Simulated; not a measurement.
# Al3In2F6, PBE: a self-consistent calculation at fixed positions

Program: an electronic-structure code (development build), plane waves with its own PAW datasets. The cell is a known structure type with other elements put in, at an estimated volume. It was generated, and needn't be a real material.

## Input

Lengths are in Å, energies in eV and positions fractional. Keys for the starting density, mixing and convergence are left out.

```yaml
crystal:
  lattice:
    - [0.0, 3.822687, 0.0]
    - [3.822687, 0.0, 0.0]
    - [1.911343, 1.911343, -9.887925]
  atoms:
    - { symbol: Al, position: [0.5, 0.5, 0.0] }
    - { symbol: In, position: [0.10234, 0.10234, 0.79532] }
    - { symbol: In, position: [0.89766, 0.89766, 0.20468] }
    - { symbol: F, position: [0.1976, 0.1976, 0.6048] }
    - { symbol: F, position: [0.8024, 0.8024, 0.3952] }
    - { symbol: Al, position: [0.68335, 0.68335, 0.6333] }
    - { symbol: Al, position: [0.31665, 0.31665, 0.3667] }
    - { symbol: F, position: [0.0833, 0.5833, 0.8334] }
    - { symbol: F, position: [0.5833, 0.0833, 0.8334] }
    - { symbol: F, position: [0.9167, 0.4167, 0.1666] }
    - { symbol: F, position: [0.4167, 0.9167, 0.1666] }
kpoints:
  mp_grid: { grid: [5, 5, 2], shift: [0.5, 0.5, 0.0] }
magnetization:
  spin_polarized: false
scf:
  occupations: { method: fermi_dirac }
  lower_state_search: "off"
hamiltonian:
  pseudopotentials: { kind: paw }
  xc: pbe
basis:
  ecutwfc: 420
```

## Result

- Free energy: -17647.4626 eV per cell, -1604.3148 eV per atom (its zero depends on the PAW datasets)
- Energy extrapolated to zero smearing: -17647.3956 eV per cell
- Valence electrons: 77
- k-points at the start of the run: 18
- Spin: not polarised

Electrons near each atom are the smooth valence density's integral over a sphere (radii in Å: Al 1.40, In 1.40, F 0.96). The spheres may overlap, only waves up to 11 Å⁻¹ are summed, and the values aren't ionic charges.

| Atom | Electrons |
|---|---|
| Al 1 | 1.82 |
| In 2 | 12.51 |
| In 3 | 12.51 |
| F 4 | 6.76 |
| F 5 | 6.76 |
| Al 6 | 1.78 |
| Al 7 | 1.78 |
| F 8 | 6.85 |
| F 9 | 6.85 |
| F 10 | 6.85 |
| F 11 | 6.85 |

Long-wave Fourier components of the smooth valence density, as its integral over the cell times exp(-iG·r), in electrons:

| h k l | d, Å | Re | Im |
|---|---|---|---|
| 0 0 1 | 9.888 | 8.85 | 0.00 |
| 0 0 2 | 4.944 | -25.3 | 0.00 |
| 0 1 0 | 3.753 | 16.3 | 0.00 |
| 1 0 0 | 3.753 | 16.3 | 0.00 |
| 0 1 1 | 3.753 | 16.3 | 0.00 |
| 1 0 1 | 3.753 | 16.3 | 0.00 |
| 0 1 2 | 3.307 | -14.5 | 0.00 |
| 0 1 -1 | 3.307 | -14.5 | 0.00 |
| 1 0 2 | 3.307 | -14.5 | 0.00 |
| 1 0 -1 | 3.307 | -14.5 | 0.00 |
| 0 0 3 | 3.296 | -28.2 | 0.00 |
| 0 1 -2 | 2.749 | -4.34 | 0.00 |
| 1 0 -2 | 2.749 | -4.34 | 0.00 |
| 0 1 3 | 2.749 | -4.35 | 0.00 |

This state isn't known to be the ground state.
